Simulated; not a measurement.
# Ge2Be2Na2, PBE: a self-consistent calculation at fixed positions

Program: an electronic-structure code (development build), plane waves with its own PAW datasets. The cell is a known structure type with other elements put in, at an estimated volume. It was generated, and needn't be a real material.

## Input

Lengths are in Å, energies in eV and positions fractional. Keys for the starting density, mixing and convergence are left out.

```yaml
crystal:
  lattice:
    - [3.836813, 0.0, 0.0]
    - [-1.918407, 3.322779, 0.0]
    - [0.0, 0.0, 8.629127]
  atoms:
    - { symbol: Ge, position: [0.3333, 0.6667, 0.25] }
    - { symbol: Ge, position: [0.6666, 0.3333, 0.75] }
    - { symbol: Be, position: [0.3333, 0.6667, 0.75] }
    - { symbol: Be, position: [0.6666, 0.3333, 0.25] }
    - { symbol: Na, position: [0.0, 0.0, 0.0] }
    - { symbol: Na, position: [0.0, 0.0, 0.5] }
kpoints:
  mp_grid: { grid: [5, 5, 2], shift: [0.0, 0.0, 0.0] }
magnetization:
  spin_polarized: false
scf:
  occupations: { method: fermi_dirac }
  lower_state_search: "off"
hamiltonian:
  pseudopotentials: { kind: paw }
  xc: pbe
basis:
  ecutwfc: 420
```

## Result

- Free energy: -11747.4944 eV per cell, -1957.9157 eV per atom (its zero depends on the PAW datasets)
- Energy extrapolated to zero smearing: -11747.4457 eV per cell
- Valence electrons: 50
- k-points at the start of the run: 18
- Spin: not polarised

Electrons near each atom are the smooth valence density's integral over a sphere (radii in Å: Ge 1.40, Be 1.31, Na 1.40). The spheres may overlap, only waves up to 11 Å⁻¹ are summed, and the values aren't ionic charges.

| Atom | Electrons |
|---|---|
| Ge 1 | 13.08 |
| Ge 2 | 13.08 |
| Be 3 | 2.01 |
| Be 4 | 2.01 |
| Na 5 | 8.37 |
| Na 6 | 8.37 |

Long-wave Fourier components of the smooth valence density, as its integral over the cell times exp(-iG·r), in electrons:

| h k l | d, Å | Re | Im |
|---|---|---|---|
| 0 0 2 | 4.315 | -10.3 | 0.00 |
| 0 1 0 | 3.323 | 2.92 | 0.00 |
| 1 0 0 | 3.323 | 2.92 | 0.00 |
| 1 -1 0 | 3.323 | 2.92 | 0.00 |
| 0 1 1 | 3.101 | 16.0 | 0.00 |
| 0 1 -1 | 3.101 | -16.0 | 0.00 |
| 1 0 1 | 3.101 | -16.0 | -0.01 |
| 1 0 -1 | 3.101 | 16.0 | 0.01 |
| 1 -1 1 | 3.101 | 16.0 | 0.01 |
| 1 -1 -1 | 3.101 | -16.0 | -0.01 |
| 0 1 2 | 2.633 | 21.8 | 0.00 |
| 0 1 -2 | 2.633 | 21.8 | 0.00 |
| 1 0 2 | 2.633 | 21.8 | 0.00 |
| 1 0 -2 | 2.633 | 21.8 | 0.00 |

This state isn't known to be the ground state.
